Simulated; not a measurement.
# Ir2Si2Tl, PBE: a self-consistent calculation at fixed positions

Program: an electronic-structure code (development build), plane waves with its own PAW datasets. The cell is a known structure type with other elements put in, then strained and with its atoms displaced. It was generated, and needn't be a real material.

## Input

Lengths are in Å, energies in eV and positions fractional. Keys for the starting density, mixing and convergence are left out.

```yaml
crystal:
  lattice:
    - [0.01164, 3.471642, 0.005293]
    - [3.44707, 0.01164, 0.029467]
    - [1.666601, 1.730368, -7.351936]
  atoms:
    - { symbol: Ir, position: [0.4235, 0.420515, 0.233194] }
    - { symbol: Ir, position: [0.565984, 0.632575, 0.760797] }
    - { symbol: Si, position: [0.863026, 0.287204, 0.476887] }
    - { symbol: Si, position: [0.28914, 0.747971, 0.477359] }
    - { symbol: Tl, position: [0.012721, 0.034723, 0.984889] }
kpoints:
  mp_grid: { grid: [5, 5, 3], shift: [0.0, 0.5, 0.5] }
magnetization:
  spin_polarized: false
scf:
  occupations: { method: fermi_dirac }
  lower_state_search: "off"
hamiltonian:
  pseudopotentials: { kind: paw }
  xc: pbe
basis:
  ecutwfc: 420
```

## Result

- Free energy: -36584.7233 eV per cell, -7316.9447 eV per atom (its zero depends on the PAW datasets)
- Energy extrapolated to zero smearing: -36584.6726 eV per cell
- Valence electrons: 55
- k-points at the start of the run: 38
- Spin: not polarised

Electrons near each atom are the smooth valence density's integral over a sphere (radii in Å: Ir 1.40, Si 1.40, Tl 1.40). The spheres may overlap, only waves up to 11 Å⁻¹ are summed, and the values aren't ionic charges.

| Atom | Electrons |
|---|---|
| Ir 1 | 16.01 |
| Ir 2 | 15.77 |
| Si 3 | 3.86 |
| Si 4 | 3.93 |
| Tl 5 | 11.33 |

Long-wave Fourier components of the smooth valence density, as its integral over the cell times exp(-iG·r), in electrons:

| h k l | d, Å | Re | Im |
|---|---|---|---|
| 0 0 1 | 7.369 | 7.74 | 0.23 |
| 0 0 2 | 3.684 | -12.0 | 1.70 |
| 1 0 0 | 3.381 | -11.6 | -1.67 |
| 1 0 1 | 3.377 | -4.08 | -0.24 |
| 0 1 0 | 3.369 | -9.92 | 1.26 |
| 0 1 1 | 3.344 | -6.79 | 1.28 |
| 0 1 -1 | 2.844 | 16.6 | -3.98 |
| 1 0 -1 | 2.839 | 12.7 | -0.71 |
| 1 0 2 | 2.831 | 22.2 | 1.72 |
| 0 1 2 | 2.799 | 18.5 | -1.85 |
| 0 0 3 | 2.456 | 0.49 | 0.93 |
| 1 1 1 | 2.454 | 19.0 | -2.37 |
| 1 -1 0 | 2.438 | 19.3 | 4.13 |
| 1 1 0 | 2.338 | 11.7 | -2.65 |

This state isn't known to be the ground state.
